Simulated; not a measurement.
# Cu2F6, PBE: a self-consistent calculation at fixed positions

Program: an electronic-structure code (development build), plane waves with its own PAW datasets. The cell is a known structure type with other elements put in, at an estimated volume. It was generated, and needn't be a real material.

## Input

Lengths are in Å, energies in eV and positions fractional. Keys for the starting density, mixing and convergence are left out.

```yaml
crystal:
  lattice:
    - [3.70312918, 0.0, 0.0]
    - [0.0, 3.70312918, 0.0]
    - [0.0, 0.0, 7.40625836]
  atoms:
    - { symbol: Cu, position: [0.0, 0.0, 0.0], spin: 2.0 }
    - { symbol: Cu, position: [0.0, 0.0, 0.5], spin: 2.0 }
    - { symbol: F, position: [0.5, 0.0, 0.0] }
    - { symbol: F, position: [0.5, 0.0, 0.5] }
    - { symbol: F, position: [0.0, 0.5, 0.0] }
    - { symbol: F, position: [0.0, 0.5, 0.5] }
    - { symbol: F, position: [0.0, 0.0, 0.25] }
    - { symbol: F, position: [0.0, 0.0, 0.75] }
kpoints:
  mp_grid: { grid: [5, 5, 3], shift: [0.5, 0.5, 0.0] }
magnetization:
  spin_polarized: true
scf:
  occupations: { method: fermi_dirac, width: 0.0104 }
  lower_state_search: "off"
hamiltonian:
  pseudopotentials: { kind: paw }
  xc: pbe
basis:
  ecutwfc: 420
```

## Result

- Free energy: -18094.2952 eV per cell, -2261.7869 eV per atom (its zero depends on the PAW datasets)
- Energy extrapolated to zero smearing: -18094.2944 eV per cell
- Valence electrons: 80
- k-points at the start of the run: 12
- Spin: collinear
- Total spin moment of the cell: about -0.2 μB

Electrons near each atom are the smooth valence density's integral over a sphere (radii in Å: Cu 1.40, F 0.96). The spheres may overlap, only waves up to 11 Å⁻¹ are summed, and the values aren't ionic charges. The spin moments are the program's own, from other spheres that don't overlap.

| Atom | Electrons | Spin moment, μB |
|---|---|---|
| Cu 1 | 20.00 | -0.06 |
| Cu 2 | 20.00 | -0.06 |
| F 3 | 6.70 | -0.01 |
| F 4 | 6.70 | -0.01 |
| F 5 | 6.70 | -0.01 |
| F 6 | 6.70 | -0.01 |
| F 7 | 6.71 | -0.02 |
| F 8 | 6.71 | -0.02 |

Long-wave Fourier components of the smooth valence density, as its integral over the cell times exp(-iG·r), in electrons:

| h k l | d, Å | Re | Im |
|---|---|---|---|
| 0 0 2 | 3.703 | 42.6 | 0.00 |
| 0 1 0 | 3.703 | 42.6 | 0.00 |
| 1 0 0 | 3.703 | 42.6 | 0.00 |
| 0 1 2 | 2.619 | 16.6 | 0.00 |
| 0 1 -2 | 2.619 | 16.6 | 0.00 |
| 1 0 2 | 2.619 | 16.6 | 0.00 |
| 1 0 -2 | 2.619 | 16.6 | 0.00 |
| 1 1 0 | 2.619 | 16.6 | 0.00 |
| 1 -1 0 | 2.619 | 16.6 | 0.00 |
| 1 1 2 | 2.138 | -1.72 | 0.00 |
| 1 1 -2 | 2.138 | -1.72 | 0.00 |
| 1 -1 2 | 2.138 | -1.72 | 0.00 |
| 1 -1 -2 | 2.138 | -1.72 | 0.00 |
| 0 0 4 | 1.852 | 43.0 | 0.00 |

This state isn't known to be the ground state.
